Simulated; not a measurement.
# Ta2S4Pb2, PBE: a self-consistent calculation at fixed positions

Program: an electronic-structure code (development build), plane waves with its own PAW datasets. The cell is a crystal's, with a point defect. It was generated, and needn't be a real material.

## Input

Lengths are in Å, energies in eV and positions fractional. Keys for the starting density, mixing and convergence are left out.

```yaml
crystal:
  lattice:
    - [4.936651, 2.822896, -0.038503]
    - [-1.684343, 2.890087, -0.040717]
    - [3.313506, -0.15965, 9.004255]
  atoms:
    - { symbol: Ta, position: [0.423471, 0.228368, 0.503844] }
    - { symbol: S, position: [0.919483, 0.738985, 0.497255] }
    - { symbol: S, position: [0.348632, 0.66359, 0.305912] }
    - { symbol: S, position: [0.847074, 0.142511, 0.31141] }
    - { symbol: Ta, position: [0.151811, 0.846334, 0.703959] }
    - { symbol: S, position: [0.66576, 0.336763, 0.677371] }
    - { symbol: Pb, position: [0.991297, 0.013683, 0.010845] }
    - { symbol: Pb, position: [0.497756, 0.479344, 0.006493] }
kpoints:
  mp_grid: { grid: [4, 6, 2], shift: [0.5, 0.5, 0.0] }
magnetization:
  spin_polarized: false
scf:
  occupations: { method: fermi_dirac }
  lower_state_search: "off"
hamiltonian:
  pseudopotentials: { kind: paw }
  xc: pbe
basis:
  ecutwfc: 420
```

## Result

- Free energy: -47282.4209 eV per cell, -5910.3026 eV per atom (its zero depends on the PAW datasets)
- Energy extrapolated to zero smearing: -47282.3330 eV per cell
- Valence electrons: 78
- k-points at the start of the run: 24
- Spin: not polarised

Electrons near each atom are the smooth valence density's integral over a sphere (radii in Å: Ta 1.40, S 1.32, Pb 1.40). The spheres may overlap, only waves up to 11 Å⁻¹ are summed, and the values aren't ionic charges.

| Atom | Electrons |
|---|---|
| Ta 1 | 11.31 |
| S 2 | 5.20 |
| S 3 | 5.31 |
| S 4 | 5.26 |
| Ta 5 | 11.20 |
| S 6 | 5.30 |
| Pb 7 | 12.11 |
| Pb 8 | 12.00 |

Long-wave Fourier components of the smooth valence density, as the integral over the cell of the density times exp(-iG·r), in electrons:

| h k l | d, Å | Re | Im |
|---|---|---|---|
| 0 0 1 | 9.001 | -1.44 | 4.85 |
| 1 0 0 | 5.444 | -1.56 | -6.52 |
| 1 0 1 | 5.401 | 9.02 | 6.59 |
| 0 0 2 | 4.500 | 17.2 | -5.36 |
| 1 0 -1 | 4.156 | -0.30 | 0.59 |
| 1 0 2 | 4.099 | -9.19 | 1.07 |
| 0 1 -1 | 3.303 | 1.56 | -0.16 |
| 0 1 0 | 3.274 | 3.64 | -2.36 |
| 1 0 -2 | 3.061 | -4.37 | 2.62 |
| 1 0 3 | 3.023 | 2.81 | -3.21 |
| 0 0 3 | 3.000 | 18.1 | -3.96 |
| 0 1 -2 | 2.952 | -2.22 | -7.53 |
| 1 -1 1 | 2.893 | 24.7 | 6.91 |
| 0 1 1 | 2.891 | -3.95 | 3.49 |

This state isn't known to be the ground state.
